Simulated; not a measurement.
# DyBrBi2O4, r2SCAN: a self-consistent calculation at fixed positions

Program: an electronic-structure code (development build), plane waves with its own PAW datasets. The cell matches entry 1526520 of the Crystallography Open Database, at 1.045 times its volume per atom.

## Input

Lengths are in Å, energies in eV and positions fractional. Keys for the starting density, mixing and convergence are left out.

```yaml
crystal:
  lattice:
    - [3.93216321, 0.0, 0.0]
    - [0.0, 3.93216321, 0.0]
    - [0.0, 0.0, 9.28521854]
  atoms:
    - { symbol: Dy, position: [0.0, 0.0, 0.0] }
    - { symbol: Br, position: [0.0, 0.0, 0.5] }
    - { symbol: Bi, position: [0.5, 0.5, 0.7277] }
    - { symbol: Bi, position: [0.5, 0.5, 0.2723] }
    - { symbol: O, position: [0.5, 0.0, 0.85] }
    - { symbol: O, position: [0.0, 0.5, 0.85] }
    - { symbol: O, position: [0.5, 0.0, 0.15] }
    - { symbol: O, position: [0.0, 0.5, 0.15] }
kpoints:
  mp_grid: { grid: [5, 5, 2], shift: [0.0, 0.0, 0.5] }
magnetization:
  spin_polarized: false
scf:
  occupations: { method: fermi_dirac }
  lower_state_search: standard
hamiltonian:
  pseudopotentials: { kind: paw }
  xc: r2scan
basis:
  ecutwfc: 500
```

## Result

- Free energy: -40508.9942 eV per cell, -5063.6243 eV per atom (its zero depends on the PAW datasets)
- Energy extrapolated to zero smearing: -40508.8676 eV per cell
- Valence electrons: 81
- k-points at the start of the run: 25 (the crystal's symmetry wasn't imposed)
- Spin: not polarised

Electrons near each atom are the smooth valence density's integral over a sphere (radii in Å: Dy 1.40, Br 1.40, Bi 1.40, O 0.95). The spheres may overlap, only waves up to 11 Å⁻¹ are summed, and the values aren't ionic charges.

| Atom | Electrons |
|---|---|
| Dy 1 | 17.75 |
| Br 2 | 6.09 |
| Bi 3 | 12.64 |
| Bi 4 | 12.64 |
| O 5 | 5.69 |
| O 6 | 5.69 |
| O 7 | 5.69 |
| O 8 | 5.69 |

Long-wave Fourier components of the smooth valence density, as its integral over the cell times exp(-iG·r), in electrons:

| h k l | d, Å | Re | Im |
|---|---|---|---|
| 0 0 1 | 9.285 | 22.3 | 0.00 |
| 0 0 2 | 4.643 | -6.91 | 0.00 |
| 0 1 0 | 3.932 | -0.58 | 0.00 |
| 1 0 0 | 3.932 | -0.60 | 0.00 |
| 0 1 1 | 3.621 | 13.0 | 0.00 |
| 0 1 -1 | 3.621 | 13.0 | 0.00 |
| 1 0 1 | 3.621 | 13.0 | 0.00 |
| 1 0 -1 | 3.621 | 13.0 | 0.00 |
| 0 0 3 | 3.095 | -1.17 | 0.00 |
| 0 1 2 | 3.001 | 30.5 | 0.00 |
| 0 1 -2 | 3.001 | 30.5 | 0.00 |
| 1 0 2 | 3.001 | 30.5 | 0.00 |
| 1 0 -2 | 3.001 | 30.5 | 0.00 |
| 1 1 0 | 2.780 | 11.5 | 0.00 |

This state isn't known to be the ground state.
